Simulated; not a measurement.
# Eu2Si4Al4, r2SCAN: a self-consistent calculation at fixed positions

Program: an electronic-structure code (development build), plane waves with its own PAW datasets. The cell matches entry 1519097 of the Crystallography Open Database, at 1.019 times its volume per atom.

## Input

Lengths are in Å, energies in eV and positions fractional. Keys for the starting density, mixing and convergence are left out.

```yaml
crystal:
  lattice:
    - [2.10354092, 3.64343753, 0.0]
    - [6.31062277, -3.64343753, 0.0]
    - [0.0, 0.0, 7.30428298]
  atoms:
    - { symbol: Eu, position: [0.0, 0.0, 0.0] }
    - { symbol: Eu, position: [0.5, 0.5, 0.0] }
    - { symbol: Si, position: [0.0, 0.33333, 0.2617] }
    - { symbol: Si, position: [0.5, 0.83333, 0.2617] }
    - { symbol: Si, position: [0.0, 0.66667, 0.7383] }
    - { symbol: Si, position: [0.5, 0.16667, 0.7383] }
    - { symbol: Al, position: [0.0, 0.33333, 0.6298] }
    - { symbol: Al, position: [0.5, 0.83333, 0.6298] }
    - { symbol: Al, position: [0.0, 0.66667, 0.3702] }
    - { symbol: Al, position: [0.5, 0.16667, 0.3702] }
kpoints:
  mp_grid: { grid: [4, 3, 3], shift: [0.5, 0.0, 0.5] }
magnetization:
  spin_polarized: true
scf:
  occupations: { method: fermi_dirac }
hamiltonian:
  pseudopotentials: { kind: paw }
  xc: r2scan
basis:
  ecutwfc: 500
```

## Result

- Free energy: -22282.3448 eV per cell, -2228.2345 eV per atom (its zero depends on the PAW datasets)
- Energy extrapolated to zero smearing: -22282.2749 eV per cell
- Valence electrons: 62
- k-points at the start of the run: 10
- Spin: collinear
- Total spin moment of the cell: about 13.9 μB

Electrons near each atom are the smooth valence density's integral over a sphere (radii in Å: Eu 1.40, Si 1.40, Al 1.40). The spheres may overlap, only waves up to 11 Å⁻¹ are summed, and the values aren't ionic charges. The spin moments are the program's own, from other spheres that don't overlap.

| Atom | Electrons | Spin moment, μB |
|---|---|---|
| Eu 1 | 14.81 | 6.77 |
| Eu 2 | 14.81 | 6.77 |
| Si 3 | 3.41 | -0.03 |
| Si 4 | 3.41 | -0.03 |
| Si 5 | 3.41 | -0.03 |
| Si 6 | 3.41 | -0.03 |
| Al 7 | 2.03 | -0.01 |
| Al 8 | 2.03 | -0.01 |
| Al 9 | 2.03 | -0.01 |
| Al 10 | 2.03 | -0.01 |

Long-wave Fourier components of the smooth valence density, as its integral over the cell times exp(-iG·r), in electrons:

| h k l | d, Å | Re | Im |
|---|---|---|---|
| 0 0 1 | 7.304 | 23.0 | 0.00 |
| 0 0 2 | 3.652 | 15.3 | 0.00 |
| 0 2 0 | 3.643 | 17.2 | 0.00 |
| 1 1 0 | 3.643 | 17.2 | 0.00 |
| 1 -1 0 | 3.643 | 17.2 | 0.00 |
| 0 2 1 | 3.260 | 25.0 | 0.00 |
| 0 2 -1 | 3.260 | 18.7 | 0.00 |
| 1 1 1 | 3.260 | 18.7 | 0.00 |
| 1 1 -1 | 3.260 | 25.1 | 0.00 |
| 1 -1 1 | 3.260 | 25.1 | 0.00 |
| 1 -1 -1 | 3.260 | 18.7 | 0.00 |
| 0 2 2 | 2.579 | 18.4 | 0.00 |
| 0 2 -2 | 2.579 | 17.9 | 0.00 |
| 1 1 2 | 2.579 | 17.9 | 0.00 |

This state isn't known to be the ground state.
